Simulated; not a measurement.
# BiEr, PBE +U: a self-consistent calculation at fixed positions

Program: an electronic-structure code (development build), plane waves with its own PAW datasets. The cell is strained, with displaced atoms. It was generated, and needn't be a real material.

## Input

Lengths are in Å, energies in eV and positions fractional. Keys for the starting density, mixing and convergence are left out.

```yaml
crystal:
  lattice:
    - [-0.025407, 3.016492, 3.013975]
    - [3.008666, -0.03641, 3.024978]
    - [3.032565, 3.051393, -0.060309]
  atoms:
    - { symbol: Bi, position: [0.995322, 0.98067, 0.02996], spin: 0.0 }
    - { symbol: Er, position: [0.503546, 0.519588, 0.571364], spin: 3.0 }
kpoints:
  mp_grid: { grid: [5, 5, 5], shift: [0.0, 0.0, 0.5] }
magnetization:
  spin_polarized: true
scf:
  occupations: { method: gaussian, width: 0.1655 }
hamiltonian:
  pseudopotentials: { kind: paw }
  xc: pbe
  hubbard:
    projectors: all-electron-ortho-atomic
    sites: [{ species: Er, l: f, u_eff: 7.21 }]
basis:
  ecutwfc: 420
```

## Result

- Free energy: -24484.2015 eV per cell, -12242.1008 eV per atom (its zero depends on the PAW datasets)
- Energy extrapolated to zero smearing: -24484.1996 eV per cell
- Valence electrons: 37
- k-points at the start of the run: 63
- Spin: collinear
- Total spin moment of the cell: about 3.0 μB

Electrons near each atom are the smooth valence density's integral over a sphere (radii in Å: Bi 1.40, Er 1.40). The spheres may overlap, only waves up to 11 Å⁻¹ are summed, and the values aren't ionic charges. The spin moments are the program's own, from other spheres that don't overlap.

| Atom | Electrons | Spin moment, μB |
|---|---|---|
| Bi 1 | 13.19 | -0.02 |
| Er 2 | 19.87 | 3.01 |

Eigenvalues of the Hubbard occupation matrices (spin up; spin down):

- Er 2 4f: 1.00 1.00 1.00 1.00 1.00 1.00 1.00; 0.00 0.01 0.01 1.00 1.00 1.00 1.00

Long-wave Fourier components of the smooth valence density, as its integral over the cell times exp(-iG·r), in electrons:

| h k l | d, Å | Re | Im |
|---|---|---|---|
| 0 0 1 | 3.562 | -5.04 | 5.12 |
| 0 1 0 | 3.525 | -6.39 | 3.07 |
| 1 0 0 | 3.508 | -6.44 | 0.62 |
| 1 1 1 | 3.469 | -3.76 | 8.43 |
| 1 0 1 | 3.051 | 20.9 | -7.83 |
| 1 1 0 | 3.049 | 22.3 | -0.88 |
| 0 1 1 | 3.033 | 20.1 | -8.31 |
| 0 1 -1 | 2.182 | 15.3 | 5.08 |
| 1 0 -1 | 2.168 | 14.9 | 5.62 |
| 1 -1 0 | 2.152 | 15.7 | 0.65 |
| 1 1 2 | 2.150 | 10.3 | -10.5 |
| 1 2 1 | 2.133 | 13.0 | -6.71 |
| 2 1 1 | 2.132 | 13.7 | -6.30 |
| 1 1 -1 | 1.858 | -5.36 | -1.58 |

This state isn't known to be the ground state. An open f shell has many self-consistent states, and a run often ends in a higher one.
